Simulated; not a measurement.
# Cd4As6Br2Cu4Si2Mg2S8, PBE: a self-consistent calculation at fixed positions

Program: an electronic-structure code (development build), plane waves with its own PAW datasets. The cell is a stack of two films. It was generated, and needn't be a real material.

## Input

Lengths are in Å, energies in eV and positions fractional. Keys for the starting density, mixing and convergence are left out.

```yaml
crystal:
  lattice:
    - [6.442522, 0.006353, 0.032948]
    - [0.516319, -7.838376, 0.005857]
    - [0.069724, -0.005523, 13.610708]
  atoms:
    - { symbol: Cd, position: [0.299182, 0.815072, 0.14156] }
    - { symbol: Cd, position: [0.967371, 0.35224, 0.284397] }
    - { symbol: Cd, position: [0.736049, 0.777926, 0.375092] }
    - { symbol: Cd, position: [0.538678, 0.210146, 0.044232] }
    - { symbol: As, position: [0.296298, 0.525512, 0.24587] }
    - { symbol: As, position: [0.176308, 0.033108, 0.292625] }
    - { symbol: As, position: [0.082215, 0.84773, 0.426602] }
    - { symbol: As, position: [0.574244, 0.302485, 0.230206] }
    - { symbol: As, position: [0.500152, 0.121991, 0.355475] }
    - { symbol: As, position: [0.382754, 0.637829, 0.411561] }
    - { symbol: Br, position: [0.778544, 0.779908, 0.15958] }
    - { symbol: Br, position: [0.075767, 0.243711, 0.037001] }
    - { symbol: Cu, position: [0.439849, 0.241177, 0.799617] }
    - { symbol: Cu, position: [0.080712, 0.237946, 0.578013] }
    - { symbol: Cu, position: [0.443498, 0.728461, 0.806278] }
    - { symbol: Cu, position: [0.111903, 0.755569, 0.577035] }
    - { symbol: Si, position: [0.605044, 0.992882, 0.574557] }
    - { symbol: Si, position: [0.94777, 0.483709, 0.809585] }
    - { symbol: Mg, position: [0.938205, 0.993589, 0.811999] }
    - { symbol: Mg, position: [0.602937, 0.500475, 0.577917] }
    - { symbol: S, position: [0.437337, 0.217998, 0.635392] }
    - { symbol: S, position: [0.098917, 0.277214, 0.86678] }
    - { symbol: S, position: [0.437039, 0.762177, 0.631005] }
    - { symbol: S, position: [0.108471, 0.721492, 0.86419] }
    - { symbol: S, position: [0.570631, 0.003936, 0.88194] }
    - { symbol: S, position: [0.956456, 0.492601, 0.65021] }
    - { symbol: S, position: [0.907971, 0.99339, 0.624925] }
    - { symbol: S, position: [0.622744, 0.494847, 0.859725] }
kpoints:
  mp_grid: { grid: [3, 3, 2], shift: [0.0, 0.5, 0.0] }
magnetization:
  spin_polarized: false
scf:
  occupations: { method: gaussian, width: 0.0375 }
  lower_state_search: "off"
hamiltonian:
  pseudopotentials: { kind: paw }
  xc: pbe
basis:
  ecutwfc: 420
```

## Result

- Free energy: -106562.9512 eV per cell, -3805.8197 eV per atom (its zero depends on the PAW datasets)
- Energy extrapolated to zero smearing: -106562.9499 eV per cell
- Valence electrons: 336
- k-points at the start of the run: 10
- Spin: not polarised

Electrons near each atom are the smooth valence density's integral over a sphere (radii in Å: Cd 1.40, As 1.40, Br 1.40, Cu 1.40, Si 1.40, Mg 1.40, S 1.32). The spheres may overlap, only waves up to 11 Å⁻¹ are summed, and the values aren't ionic charges.

| Atom | Electrons |
|---|---|
| Cd 1 | 18.55 |
| Cd 2 | 18.66 |
| Cd 3 | 18.79 |
| Cd 4 | 18.55 |
| As 5 | 14.07 |
| As 6 | 14.05 |
| As 7 | 14.36 |
| As 8 | 14.19 |
| As 9 | 14.10 |
| As 10 | 14.06 |
| Br 11 | 5.99 |
| Br 12 | 6.07 |
| Cu 13 | 18.64 |
| Cu 14 | 18.37 |
| Cu 15 | 18.59 |
| Cu 16 | 18.85 |
| Si 17 | 3.64 |
| Si 18 | 3.97 |
| Mg 19 | 8.92 |
| Mg 20 | 8.93 |
| S 21 | 5.47 |
| S 22 | 5.62 |
| S 23 | 5.49 |
| S 24 | 5.36 |
| S 25 | 5.28 |
| S 26 | 5.47 |
| S 27 | 5.57 |
| S 28 | 5.41 |

Long-wave Fourier components of the smooth valence density, as its integral over the cell times exp(-iG·r), in electrons:

| h k l | d, Å | Re | Im |
|---|---|---|---|
| 0 0 1 | 13.610 | -40.2 | -23.7 |
| 0 1 0 | 7.839 | 10.2 | 0.99 |
| 0 0 2 | 6.805 | -44.0 | 20.9 |
| 0 1 1 | 6.795 | 3.08 | -32.4 |
| 0 1 -1 | 6.790 | 2.50 | -32.2 |
| 1 0 0 | 6.429 | -25.5 | -44.2 |
| 1 0 1 | 5.836 | -41.3 | 6.08 |
| 1 0 -1 | 5.790 | -34.3 | 6.88 |
| 0 1 2 | 5.141 | 0.00 | 22.9 |
| 0 1 -2 | 5.137 | 26.0 | 6.45 |
| 1 1 0 | 5.137 | 26.2 | 6.92 |
| 1 -1 0 | 4.820 | -7.07 | -14.3 |
| 1 1 1 | 4.819 | -4.80 | 8.50 |
| 1 1 -1 | 4.792 | -4.04 | 10.5 |

This state isn't known to be the ground state.
